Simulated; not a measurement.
# LiBr, a composed functional: a self-consistent calculation at fixed positions

Program: an electronic-structure code (development build), plane waves with its own PAW datasets. The cell matches entry 9008664 of the Crystallography Open Database, at 1.042 times its volume per atom.

## Input

Lengths are in Å, energies in eV and positions fractional. Keys for the starting density, mixing and convergence are left out.

```yaml
crystal:
  lattice:
    - [0.0, 2.78852, 2.78852]
    - [2.78852, 0.0, 2.78852]
    - [2.78852, 2.78852, 0.0]
  atoms:
    - { symbol: Li, position: [0.0, 0.0, 0.0] }
    - { symbol: Br, position: [0.5, 0.5, 0.5] }
kpoints:
  mp_grid: { grid: [6, 6, 6], shift: [0.0, 0.0, 0.0] }
magnetization:
  spin_polarized: false
scf:
  occupations: { method: fermi_dirac, width: 0.1333 }
  lower_state_search: "off"
hamiltonian:
  pseudopotentials: { kind: paw }
  xc: { exchange: { pbe: 0.74, rpw86: 0.26 }, correlation: lyp }
basis:
  ecutwfc: 420
```

## Result

- Free energy: -3000.3098 eV per cell, -1500.1549 eV per atom (its zero depends on the PAW datasets)
- Energy extrapolated to zero smearing: -3000.3098 eV per cell
- Valence electrons: 10
- k-points at the start of the run: 16
- Spin: not polarised

Electrons near each atom are the smooth valence density's integral over a sphere (radii in Å: Li 1.40, Br 1.40). The spheres may overlap, only waves up to 11 Å⁻¹ are summed, and the values aren't ionic charges.

| Atom | Electrons |
|---|---|
| Li 1 | 2.47 |
| Br 2 | 6.12 |

Long-wave Fourier components of the smooth valence density, as its integral over the cell times exp(-iG·r), in electrons:

| h k l | d, Å | Re | Im |
|---|---|---|---|
| 0 0 1 | 3.220 | -1.41 | 0.00 |
| 0 1 0 | 3.220 | -1.41 | 0.00 |
| 1 0 0 | 3.220 | -1.41 | 0.00 |
| 1 1 1 | 3.220 | -1.41 | 0.00 |
| 0 1 1 | 2.788 | 4.23 | 0.00 |
| 1 0 1 | 2.788 | 4.23 | 0.00 |
| 1 1 0 | 2.788 | 4.23 | 0.00 |
| 0 1 -1 | 1.972 | 2.17 | 0.00 |
| 1 0 -1 | 1.972 | 2.17 | 0.00 |
| 1 1 2 | 1.972 | 2.17 | 0.00 |
| 1 2 1 | 1.972 | 2.17 | 0.00 |
| 1 -1 0 | 1.972 | 2.17 | 0.00 |
| 2 1 1 | 1.972 | 2.17 | 0.00 |
| 0 1 2 | 1.681 | 1.23 | 0.00 |

This state isn't known to be the ground state.
